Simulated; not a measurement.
# NCSnH6F, r2SCAN: a self-consistent calculation at fixed positions

Program: an electronic-structure code (development build), plane waves with its own PAW datasets. The system is an isolated atom, molecule or cluster in a periodic box.

## Input

Lengths are in Å, energies in eV and positions fractional. Keys for the starting density, mixing and convergence are left out.

```yaml
crystal:
  lattice:
    - [11.548763, 0.0, 0.0]
    - [0.0, 10.764134, 0.0]
    - [0.0, 0.0, 11.360618]
  atoms:
    - { symbol: "N", position: [0.370974612, 0.516205547, 0.362975694] }
    - { symbol: C, position: [0.485922708, 0.561932982, 0.400548805] }
    - { symbol: Sn, position: [0.537534149, 0.480661542, 0.564306959] }
    - { symbol: H, position: [0.377643675, 0.425344816, 0.355659513] }
    - { symbol: H, position: [0.316347701, 0.539463917, 0.429229746] }
    - { symbol: H, position: [0.482838434, 0.660592811, 0.41072057] }
    - { symbol: F, position: [0.565005866, 0.534326643, 0.321586774] }
    - { symbol: H, position: [0.494572587, 0.573473481, 0.678413226] }
    - { symbol: H, position: [0.472833523, 0.339407189, 0.580809708] }
    - { symbol: H, position: [0.683652299, 0.463255406, 0.56853912] }
kpoints:
  mp_grid: { grid: [1, 1, 1], shift: [0.0, 0.0, 0.0] }
magnetization:
  spin_polarized: false
scf:
  occupations: { method: fermi_dirac, width: 0.011 }
  lower_state_search: "off"
hamiltonian:
  pseudopotentials: { kind: paw }
  xc: r2scan
basis:
  ecutwfc: 500
```

## Result

- Free energy: -7578.4603 eV per cell, -757.8460 eV per atom (its zero depends on the PAW datasets)
- Energy extrapolated to zero smearing: -7578.4603 eV per cell
- Valence electrons: 36
- k-points at the start of the run: 1
- Spin: not polarised

Electrons near each atom are the smooth valence density's integral over a sphere (radii in Å: N 1.02, C 1.06, Sn 1.40, H 0.66, F 0.96). The spheres may overlap, only waves up to 11 Å⁻¹ are summed, and the values aren't ionic charges.

| Atom | Electrons |
|---|---|
| N 1 | 5.51 |
| C 2 | 5.02 |
| Sn 3 | 12.67 |
| H 4 | 1.03 |
| H 5 | 0.97 |
| H 6 | 0.93 |
| F 7 | 6.92 |
| H 8 | 0.66 |
| H 9 | 0.67 |
| H 10 | 0.67 |

Long-wave Fourier components of the smooth valence density, as its integral over the cell times exp(-iG·r), in electrons:

| h k l | d, Å | Re | Im |
|---|---|---|---|
| 1 0 0 | 11.549 | -30.8 | 1.09 |
| 0 0 1 | 11.361 | -25.8 | -6.85 |
| 0 1 0 | 10.764 | -32.9 | 1.83 |
| 1 0 1 | 8.099 | 19.5 | 4.13 |
| 1 0 -1 | 8.099 | 25.0 | -5.93 |
| 1 1 0 | 7.874 | 28.5 | -2.86 |
| 1 -1 0 | 7.874 | 27.7 | 0.49 |
| 0 1 1 | 7.814 | 26.9 | 6.03 |
| 0 1 -1 | 7.814 | 20.1 | -7.00 |
| 1 1 1 | 6.472 | -21.1 | -2.95 |
| 1 1 -1 | 6.472 | -20.2 | 5.84 |
| 1 -1 1 | 6.472 | -14.0 | -4.64 |
| 1 -1 -1 | 6.472 | -25.3 | 5.65 |
| 2 0 0 | 5.774 | 19.4 | -3.60 |

This state isn't known to be the ground state.
